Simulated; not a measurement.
# Ti2N2Br2, PBEsol: a self-consistent calculation at fixed positions

Program: an electronic-structure code (development build), plane waves with its own PAW datasets. The cell matches entry 1537489 of the Crystallography Open Database, at 0.989 times its volume per atom.

## Input

Lengths are in Å, energies in eV and positions fractional. Keys for the starting density, mixing and convergence are left out.

```yaml
crystal:
  lattice:
    - [3.912834, 0.0, 0.0]
    - [0.0, 3.336919, 0.0]
    - [0.0, 0.0, 8.301945]
  atoms:
    - { symbol: Ti, position: [0.0, 0.5, 0.08] }
    - { symbol: Ti, position: [0.5, 0.0, 0.92] }
    - { symbol: "N", position: [0.0, 0.0, 0.95] }
    - { symbol: "N", position: [0.5, 0.5, 0.05] }
    - { symbol: Br, position: [0.0, 0.0, 0.33] }
    - { symbol: Br, position: [0.5, 0.5, 0.67] }
kpoints:
  mp_grid: { grid: [5, 5, 2], shift: [0.0, 0.5, 0.5] }
magnetization:
  spin_polarized: false
scf:
  occupations: { method: fermi_dirac, width: 0.1017 }
  lower_state_search: "off"
hamiltonian:
  pseudopotentials: { kind: paw }
  xc: pbesol
basis:
  ecutwfc: 420
```

## Result

- Free energy: -11186.3831 eV per cell, -1864.3972 eV per atom (its zero depends on the PAW datasets)
- Energy extrapolated to zero smearing: -11186.3826 eV per cell
- Valence electrons: 48
- k-points at the start of the run: 9
- Spin: not polarised

Electrons near each atom are the smooth valence density's integral over a sphere (radii in Å: Ti 1.40, N 1.02, Br 1.40). The spheres may overlap, only waves up to 11 Å⁻¹ are summed, and the values aren't ionic charges.

| Atom | Electrons |
|---|---|
| Ti 1 | 11.71 |
| Ti 2 | 11.71 |
| N 3 | 5.02 |
| N 4 | 5.02 |
| Br 5 | 6.05 |
| Br 6 | 6.05 |

Long-wave Fourier components of the smooth valence density, as its integral over the cell times exp(-iG·r), in electrons:

| h k l | d, Å | Re | Im |
|---|---|---|---|
| 0 0 1 | 8.302 | 22.3 | 0.00 |
| 0 0 2 | 4.151 | 11.4 | 0.00 |
| 1 0 1 | 3.539 | 0.00 | -11.8 |
| 1 0 -1 | 3.539 | 0.00 | 11.8 |
| 0 1 1 | 3.096 | 0.00 | 3.93 |
| 0 1 -1 | 3.096 | 0.00 | -3.93 |
| 1 0 2 | 2.847 | 0.00 | -3.58 |
| 1 0 -2 | 2.847 | 0.00 | 3.58 |
| 0 0 3 | 2.767 | 9.63 | 0.00 |
| 0 1 2 | 2.601 | 0.00 | 17.8 |
| 0 1 -2 | 2.601 | 0.00 | -17.8 |
| 1 1 0 | 2.539 | -2.68 | 0.00 |
| 1 -1 0 | 2.539 | -2.68 | 0.00 |
| 1 1 1 | 2.428 | -6.76 | 0.00 |

This state isn't known to be the ground state.
